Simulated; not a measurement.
# Ni2Si2Er, PBE: a self-consistent calculation at fixed positions

Program: an electronic-structure code (development build), plane waves with its own PAW datasets. The cell is a known structure type with other elements put in, then strained and with its atoms displaced. It was generated, and needn't be a real material.

## Input

Lengths are in Å, energies in eV and positions fractional. Keys for the starting density, mixing and convergence are left out.

```yaml
crystal:
  lattice:
    - [0.075138, 4.093873, 0.022356]
    - [3.996921, 0.075138, -0.096202]
    - [2.152717, 2.057389, -4.84259]
  atoms:
    - { symbol: Ni, position: [0.248767, 0.75603, 0.511577] }
    - { symbol: Ni, position: [0.741087, 0.280493, 0.502152] }
    - { symbol: Si, position: [0.39999, 0.327653, 0.286365] }
    - { symbol: Si, position: [0.643831, 0.630328, 0.757192] }
    - { symbol: Er, position: [0.055759, 0.989559, 0.007733] }
kpoints:
  mp_grid: { grid: [5, 5, 4], shift: [0.5, 0.0, 0.0] }
magnetization:
  spin_polarized: false
scf:
  occupations: { method: cold, width: 0.0398 }
  lower_state_search: "off"
hamiltonian:
  pseudopotentials: { kind: paw }
  xc: pbe
basis:
  ecutwfc: 420
```

## Result

- Free energy: -25040.0541 eV per cell, -5008.0108 eV per atom (its zero depends on the PAW datasets)
- Energy extrapolated to zero smearing: -25040.0612 eV per cell
- Valence electrons: 66
- k-points at the start of the run: 51
- Spin: not polarised

Electrons near each atom are the smooth valence density's integral over a sphere (radii in Å: Ni 1.38, Si 1.40, Er 1.40). The spheres may overlap, only waves up to 11 Å⁻¹ are summed, and the values aren't ionic charges.

| Atom | Electrons |
|---|---|
| Ni 1 | 17.98 |
| Ni 2 | 17.96 |
| Si 3 | 3.90 |
| Si 4 | 3.57 |
| Er 5 | 20.00 |

Long-wave Fourier components of the smooth valence density, as its integral over the cell times exp(-iG·r), in electrons:

| h k l | d, Å | Re | Im |
|---|---|---|---|
| 0 0 1 | 4.801 | -14.2 | 0.55 |
| 1 0 0 | 3.781 | 12.2 | -5.38 |
| 0 1 1 | 3.751 | 15.2 | 0.08 |
| 1 0 1 | 3.747 | 14.7 | -5.84 |
| 0 1 0 | 3.624 | 12.0 | 1.07 |
| 1 1 1 | 2.912 | -11.3 | -1.57 |
| 1 -1 0 | 2.805 | -11.6 | -9.98 |
| 0 1 2 | 2.558 | 13.4 | -0.42 |
| 1 0 -1 | 2.536 | 13.0 | -3.86 |
| 1 1 2 | 2.520 | 36.2 | -8.91 |
| 1 0 2 | 2.506 | 10.3 | -5.80 |
| 1 -1 -1 | 2.468 | 35.7 | 0.14 |
| 1 1 0 | 2.461 | 36.1 | -5.54 |
| 0 1 -1 | 2.440 | 15.7 | 1.48 |

This state isn't known to be the ground state.
